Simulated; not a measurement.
# Cs2InAgBe6, PBE: a self-consistent calculation at fixed positions

Program: an electronic-structure code (development build), plane waves with its own PAW datasets. The cell is a known structure type with other elements put in, at an estimated volume. It was generated, and needn't be a real material.

## Input

Lengths are in Å, energies in eV and positions fractional. Keys for the starting density, mixing and convergence are left out.

```yaml
crystal:
  lattice:
    - [0.0, 4.442258, 4.442258]
    - [4.442258, 0.0, 4.442258]
    - [4.442258, 4.442258, 0.0]
  atoms:
    - { symbol: Cs, position: [0.25, 0.25, 0.25] }
    - { symbol: Cs, position: [0.75, 0.75, 0.75] }
    - { symbol: In, position: [0.0, 0.0, 0.0] }
    - { symbol: Ag, position: [0.5, 0.5, 0.5] }
    - { symbol: Be, position: [0.76021, 0.23979, 0.23979] }
    - { symbol: Be, position: [0.23979, 0.76021, 0.23979] }
    - { symbol: Be, position: [0.23979, 0.76021, 0.76021] }
    - { symbol: Be, position: [0.76021, 0.23979, 0.76021] }
    - { symbol: Be, position: [0.23979, 0.23979, 0.76021] }
    - { symbol: Be, position: [0.76021, 0.76021, 0.23979] }
kpoints:
  mp_grid: { grid: [4, 4, 4], shift: [0.0, 0.0, 0.0] }
magnetization:
  spin_polarized: false
scf:
  occupations: { method: tetrahedron }
  lower_state_search: "off"
hamiltonian:
  pseudopotentials: { kind: paw }
  xc: pbe
basis:
  ecutwfc: 420
```

## Result

- Free energy: -25073.4926 eV per cell, -2507.3493 eV per atom (its zero depends on the PAW datasets)
- Valence electrons: 62
- k-points at the start of the run: 8
- Spin: not polarised

Electrons near each atom are the smooth valence density's integral over a sphere (radii in Å: Cs 1.40, In 1.40, Ag 1.40, Be 1.31). The spheres may overlap, only waves up to 11 Å⁻¹ are summed, and the values aren't ionic charges.

| Atom | Electrons |
|---|---|
| Cs 1 | 6.79 |
| Cs 2 | 6.79 |
| In 3 | 12.49 |
| Ag 4 | 18.44 |
| Be 5 | 1.85 |
| Be 6 | 1.85 |
| Be 7 | 1.85 |
| Be 8 | 1.85 |
| Be 9 | 1.85 |
| Be 10 | 1.85 |

Long-wave Fourier components of the smooth valence density, as its integral over the cell times exp(-iG·r), in electrons:

| h k l | d, Å | Re | Im |
|---|---|---|---|
| 0 0 1 | 5.130 | -5.40 | 0.00 |
| 0 1 0 | 5.130 | -5.40 | 0.00 |
| 1 0 0 | 5.130 | -5.40 | 0.00 |
| 1 1 1 | 5.130 | -5.40 | 0.00 |
| 0 1 1 | 4.442 | 17.3 | 0.00 |
| 1 0 1 | 4.442 | 17.3 | 0.00 |
| 1 1 0 | 4.442 | 17.3 | 0.00 |
| 0 1 -1 | 3.141 | 26.3 | 0.00 |
| 1 0 -1 | 3.141 | 26.3 | 0.00 |
| 1 1 2 | 3.141 | 26.3 | 0.00 |
| 1 2 1 | 3.141 | 26.3 | 0.00 |
| 1 -1 0 | 3.141 | 26.3 | 0.00 |
| 2 1 1 | 3.141 | 26.3 | 0.00 |
| 1 1 -1 | 2.679 | -4.60 | 0.00 |

This state isn't known to be the ground state.
